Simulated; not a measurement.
# NiPtF6, PBE: a self-consistent calculation at fixed positions

Program: an electronic-structure code (development build), plane waves with its own PAW datasets. The cell is a crystal's, with a point defect. It was generated, and needn't be a real material.

## Input

Lengths are in Å, energies in eV and positions fractional. Keys for the starting density, mixing and convergence are left out.

```yaml
crystal:
  lattice:
    - [4.842706, -0.15744, 0.104734]
    - [-2.5577, 4.313935, -0.173236]
    - [-2.369928, 1.361365, 4.215147]
  atoms:
    - { symbol: Ni, position: [0.479486, 0.484617, 0.509317], spin: 2.0 }
    - { symbol: Pt, position: [0.215935, 0.083132, 0.821846] }
    - { symbol: F, position: [0.882279, 0.368596, 0.794426] }
    - { symbol: F, position: [0.629174, 0.770178, 0.764979] }
    - { symbol: F, position: [0.793358, 0.885665, 0.267623] }
    - { symbol: F, position: [0.113233, 0.639784, 0.242404] }
    - { symbol: F, position: [0.367243, 0.215423, 0.27739] }
    - { symbol: F, position: [0.029691, 0.031766, 0.016179] }
kpoints:
  mp_grid: { grid: [5, 5, 4], shift: [0.0, 0.0, 0.0] }
magnetization:
  spin_polarized: true
scf:
  occupations: { method: tetrahedron }
hamiltonian:
  pseudopotentials: { kind: paw }
  xc: pbe
total_charge: 1
basis:
  ecutwfc: 420
```

## Result

- Free energy: -23198.9405 eV per cell, -2899.8676 eV per atom (its zero depends on the PAW datasets)
- Valence electrons: 77
- k-points at the start of the run: 51
- Spin: collinear
- Total spin moment of the cell: about 1.0 μB

Electrons near each atom are the smooth valence density's integral over a sphere (radii in Å: Ni 1.38, Pt 1.40, F 0.96). The spheres may overlap, only waves up to 11 Å⁻¹ are summed, and the values aren't ionic charges. The spin moments are the program's own, from other spheres that don't overlap.

| Atom | Electrons | Spin moment, μB |
|---|---|---|
| Ni 1 | 18.18 | 0.33 |
| Pt 2 | 18.40 | 0.13 |
| F 3 | 6.55 | 0.01 |
| F 4 | 6.58 | 0.03 |
| F 5 | 6.57 | 0.01 |
| F 6 | 6.57 | 0.01 |
| F 7 | 6.63 | 0.10 |
| F 8 | 7.36 | 0.14 |

Long-wave Fourier components of the smooth valence density, as its integral over the cell times exp(-iG·r), in electrons:

| h k l | d, Å | Re | Im |
|---|---|---|---|
| 0 0 1 | 4.300 | -2.57 | 6.12 |
| 0 1 0 | 4.082 | 0.74 | -4.86 |
| 1 -1 -1 | 4.011 | -8.88 | -7.35 |
| 1 0 0 | 3.903 | -3.76 | -9.57 |
| 1 -1 0 | 3.699 | 28.7 | -6.03 |
| 0 1 1 | 3.445 | 28.3 | 0.75 |
| 1 0 -1 | 3.439 | 21.7 | -1.72 |
| 0 1 -1 | 2.636 | 13.7 | -3.38 |
| 1 0 1 | 2.541 | 18.0 | -3.01 |
| 1 -1 -2 | 2.505 | 7.02 | -0.25 |
| 1 -2 -1 | 2.502 | 6.46 | -4.25 |
| 2 -1 -1 | 2.416 | -3.60 | 0.66 |
| 1 1 0 | 2.369 | 3.39 | -3.08 |
| 1 -1 1 | 2.281 | -7.38 | -0.30 |

This state isn't known to be the ground state.
